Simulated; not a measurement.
# Sm2Se8Ge2K2, LDA: a self-consistent calculation at fixed positions

Program: an electronic-structure code (development build), plane waves with its own PAW datasets. The cell matches entry 4310302 of the Crystallography Open Database, at 1.007 times its volume per atom.

## Input

Lengths are in Å, energies in eV and positions fractional. Keys for the starting density, mixing and convergence are left out.

```yaml
crystal:
  lattice:
    - [6.789791, 0.0, 0.0]
    - [0.0, 7.009689, 0.0]
    - [-2.808666, 0.0, 8.530055]
  atoms:
    - { symbol: Sm, position: [0.26828, 0.29671, 0.44717] }
    - { symbol: Sm, position: [0.73172, 0.79671, 0.55283] }
    - { symbol: Se, position: [0.4918, 0.0366, 0.7121] }
    - { symbol: Se, position: [0.5082, 0.5366, 0.2879] }
    - { symbol: Se, position: [0.5356, 0.5204, 0.7271] }
    - { symbol: Se, position: [0.4644, 0.0204, 0.2729] }
    - { symbol: Ge, position: [0.2825, 0.7623, 0.6787] }
    - { symbol: Ge, position: [0.7175, 0.2623, 0.3213] }
    - { symbol: Se, position: [0.9173, 0.26, 0.154] }
    - { symbol: Se, position: [0.0827, 0.76, 0.846] }
    - { symbol: Se, position: [0.07, 0.7017, 0.4205] }
    - { symbol: Se, position: [0.93, 0.2017, 0.5795] }
    - { symbol: K, position: [0.7537, 0.7864, 0.0623] }
    - { symbol: K, position: [0.2463, 0.2864, 0.9377] }
kpoints:
  mp_grid: { grid: [3, 3, 2], shift: [0.5, 0.0, 0.5] }
magnetization:
  spin_polarized: false
scf:
  occupations: { method: fermi_dirac, width: 0.0353 }
  lower_state_search: "off"
hamiltonian:
  pseudopotentials: { kind: paw }
  xc: lda
total_charge: -2
basis:
  ecutwfc: 420
```

## Result

- Free energy: -70577.2911 eV per cell, -5041.2351 eV per atom (its zero depends on the PAW datasets)
- Energy extrapolated to zero smearing: -70577.0307 eV per cell
- Valence electrons: 208
- k-points at the start of the run: 6
- Spin: not polarised

Electrons near each atom are the smooth valence density's integral over a sphere (radii in Å: Sm 1.40, Se 1.40, Ge 1.40, K 1.40). The spheres may overlap, only waves up to 11 Å⁻¹ are summed, and the values aren't ionic charges.

| Atom | Electrons |
|---|---|
| Sm 1 | 13.77 |
| Sm 2 | 13.77 |
| Se 3 | 15.13 |
| Se 4 | 15.13 |
| Se 5 | 15.12 |
| Se 6 | 15.12 |
| Ge 7 | 13.31 |
| Ge 8 | 13.31 |
| Se 9 | 15.12 |
| Se 10 | 15.12 |
| Se 11 | 15.11 |
| Se 12 | 15.11 |
| K 13 | 7.82 |
| K 14 | 7.82 |

Long-wave Fourier components of the smooth valence density, as its integral over the cell times exp(-iG·r), in electrons:

| h k l | d, Å | Re | Im |
|---|---|---|---|
| 0 0 1 | 8.530 | -44.8 | 0.00 |
| 1 0 0 | 6.449 | -13.7 | 0.00 |
| 1 0 -1 | 6.153 | -12.6 | 0.00 |
| 0 1 1 | 5.416 | -32.1 | 7.35 |
| 0 1 -1 | 5.416 | 32.1 | -7.35 |
| 1 1 0 | 4.746 | 10.1 | 3.51 |
| 1 -1 0 | 4.746 | -10.1 | 3.51 |
| 1 1 -1 | 4.624 | 3.31 | -9.63 |
| 1 -1 -1 | 4.624 | -3.31 | -9.63 |
| 1 0 1 | 4.510 | 25.5 | 0.00 |
| 0 0 2 | 4.265 | -30.7 | 0.00 |
| 1 0 -2 | 4.215 | 25.1 | 0.00 |
| 1 1 1 | 3.793 | -7.69 | -0.65 |
| 1 -1 1 | 3.793 | 7.69 | -0.65 |

This state isn't known to be the ground state.
